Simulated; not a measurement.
# Ce2Se3Rb2, PBE: a self-consistent calculation at fixed positions

Program: an electronic-structure code (development build), plane waves with its own PAW datasets. The cell is a crystal's, with a point defect. It was generated, and needn't be a real material.

## Input

Lengths are in Å, energies in eV and positions fractional. Keys for the starting density, mixing and convergence are left out.

```yaml
crystal:
  lattice:
    - [6.496833, 3.881666, -0.030413]
    - [-2.106493, 3.779272, -0.001995]
    - [2.140139, 1.275053, 7.828983]
  atoms:
    - { symbol: Ce, position: [0.001955, 0.484487, 0.500823] }
    - { symbol: Ce, position: [0.49022, 0.999904, 0.509465] }
    - { symbol: Se, position: [0.273382, 0.473448, 0.719567] }
    - { symbol: Se, position: [0.73727, 0.967591, 0.707138] }
    - { symbol: Se, position: [0.746029, 0.511499, 0.276187] }
    - { symbol: Rb, position: [0.010131, 0.971104, 0.010043] }
    - { symbol: Rb, position: [0.492818, 0.4802, 0.972566] }
kpoints:
  mp_grid: { grid: [3, 4, 3], shift: [0.5, 0.5, 0.0] }
magnetization:
  spin_polarized: false
scf:
  occupations: { method: fermi_dirac }
  lower_state_search: "off"
hamiltonian:
  pseudopotentials: { kind: paw }
  xc: pbe
basis:
  ecutwfc: 420
```

## Result

- Free energy: -36101.5989 eV per cell, -5157.3713 eV per atom (its zero depends on the PAW datasets)
- Energy extrapolated to zero smearing: -36101.2135 eV per cell
- Valence electrons: 90
- k-points at the start of the run: 18
- Spin: not polarised

Electrons near each atom are the smooth valence density's integral over a sphere (radii in Å: Ce 1.40, Se 1.40, Rb 1.40). The spheres may overlap, only waves up to 11 Å⁻¹ are summed, and the values aren't ionic charges.

| Atom | Electrons |
|---|---|
| Ce 1 | 9.23 |
| Ce 2 | 9.29 |
| Se 3 | 15.12 |
| Se 4 | 15.10 |
| Se 5 | 15.03 |
| Rb 6 | 7.48 |
| Rb 7 | 7.50 |

Long-wave Fourier components of the smooth valence density, as its integral over the cell times exp(-iG·r), in electrons:

| h k l | d, Å | Re | Im |
|---|---|---|---|
| 0 0 1 | 7.839 | -14.3 | 15.9 |
| 1 0 0 | 7.218 | -3.75 | 13.5 |
| 1 0 1 | 6.339 | 15.5 | -8.67 |
| 1 0 -1 | 4.660 | -12.8 | 1.25 |
| 0 1 0 | 4.325 | -13.2 | 1.09 |
| 1 0 2 | 3.980 | 1.03 | -13.0 |
| 0 0 2 | 3.920 | -11.1 | -6.83 |
| 0 1 -1 | 3.788 | 0.35 | -10.6 |
| 0 1 1 | 3.785 | 1.74 | 11.5 |
| 1 1 0 | 3.758 | -6.17 | 12.5 |
| 2 0 1 | 3.730 | 3.37 | -11.0 |
| 1 -1 0 | 3.663 | 4.76 | 10.2 |
| 1 1 1 | 3.614 | -12.5 | -3.92 |
| 2 0 0 | 3.609 | -14.0 | 1.36 |

This state isn't known to be the ground state.
